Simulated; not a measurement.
# Ir4As4S4, PBE: a self-consistent calculation at fixed positions

Program: an electronic-structure code (development build), plane waves with its own PAW datasets. The cell is a slab in vacuum. It was generated, and needn't be a real material.

## Input

Lengths are in Å, energies in eV and positions fractional. Keys for the starting density, mixing and convergence are left out.

```yaml
crystal:
  lattice:
    - [5.595371, 0.0, 0.0]
    - [-0.182501, 5.971975, 0.0]
    - [0.0, 0.0, 14.785203]
  atoms:
    - { symbol: Ir, position: [0.983011, 0.768217, 0.290021] }
    - { symbol: Ir, position: [0.498913, 0.29634, 0.286608] }
    - { symbol: Ir, position: [0.497212, 0.747536, 0.099658] }
    - { symbol: Ir, position: [0.991292, 0.271856, 0.10104] }
    - { symbol: As, position: [0.615015, 0.133128, 0.142307] }
    - { symbol: As, position: [0.125589, 0.887693, 0.049713] }
    - { symbol: As, position: [0.118883, 0.163461, 0.243467] }
    - { symbol: As, position: [0.613526, 0.909506, 0.332779] }
    - { symbol: S, position: [0.370246, 0.368062, 0.055904] }
    - { symbol: S, position: [0.866502, 0.643263, 0.144705] }
    - { symbol: S, position: [0.885017, 0.394628, 0.335798] }
    - { symbol: S, position: [0.383842, 0.642203, 0.245216] }
kpoints:
  mp_grid: { grid: [3, 3, 1], shift: [0.0, 0.5, 0.0] }
magnetization:
  spin_polarized: false
scf:
  occupations: { method: fermi_dirac }
  lower_state_search: "off"
hamiltonian:
  pseudopotentials: { kind: paw }
  xc: pbe
basis:
  ecutwfc: 420
```

## Result

- Free energy: -70774.4803 eV per cell, -5897.8734 eV per atom (its zero depends on the PAW datasets)
- Energy extrapolated to zero smearing: -70774.4118 eV per cell
- Valence electrons: 152
- k-points at the start of the run: 5
- Spin: not polarised

Electrons near each atom are the smooth valence density's integral over a sphere (radii in Å: Ir 1.40, As 1.40, S 1.32). The spheres may overlap, only waves up to 11 Å⁻¹ are summed, and the values aren't ionic charges.

| Atom | Electrons |
|---|---|
| Ir 1 | 16.11 |
| Ir 2 | 16.32 |
| Ir 3 | 16.24 |
| Ir 4 | 16.32 |
| As 5 | 14.47 |
| As 6 | 14.09 |
| As 7 | 14.50 |
| As 8 | 14.19 |
| S 9 | 5.50 |
| S 10 | 5.59 |
| S 11 | 5.48 |
| S 12 | 5.63 |

Long-wave Fourier components of the smooth valence density, as the integral over the cell of the density times exp(-iG·r), in electrons:

| h k l | d, Å | Re | Im |
|---|---|---|---|
| 0 0 1 | 14.785 | 41.5 | -112 |
| 0 0 2 | 7.393 | -35.4 | -30.0 |
| 0 1 0 | 5.972 | 19.2 | -3.89 |
| 1 0 0 | 5.593 | -1.03 | 1.05 |
| 0 1 1 | 5.537 | -1.21 | -14.6 |
| 0 1 -1 | 5.537 | 12.4 | 11.4 |
| 1 0 1 | 5.231 | 9.69 | -7.67 |
| 1 0 -1 | 5.231 | -0.67 | -13.5 |
| 0 0 3 | 4.928 | 18.7 | -9.90 |
| 0 1 2 | 4.646 | -9.60 | 7.98 |
| 0 1 -2 | 4.646 | 6.22 | 13.2 |
| 1 0 2 | 4.460 | -2.96 | -9.55 |
| 1 0 -2 | 4.460 | 10.1 | -4.87 |
| 1 -1 0 | 4.146 | 1.69 | 1.86 |

This state isn't known to be the ground state.
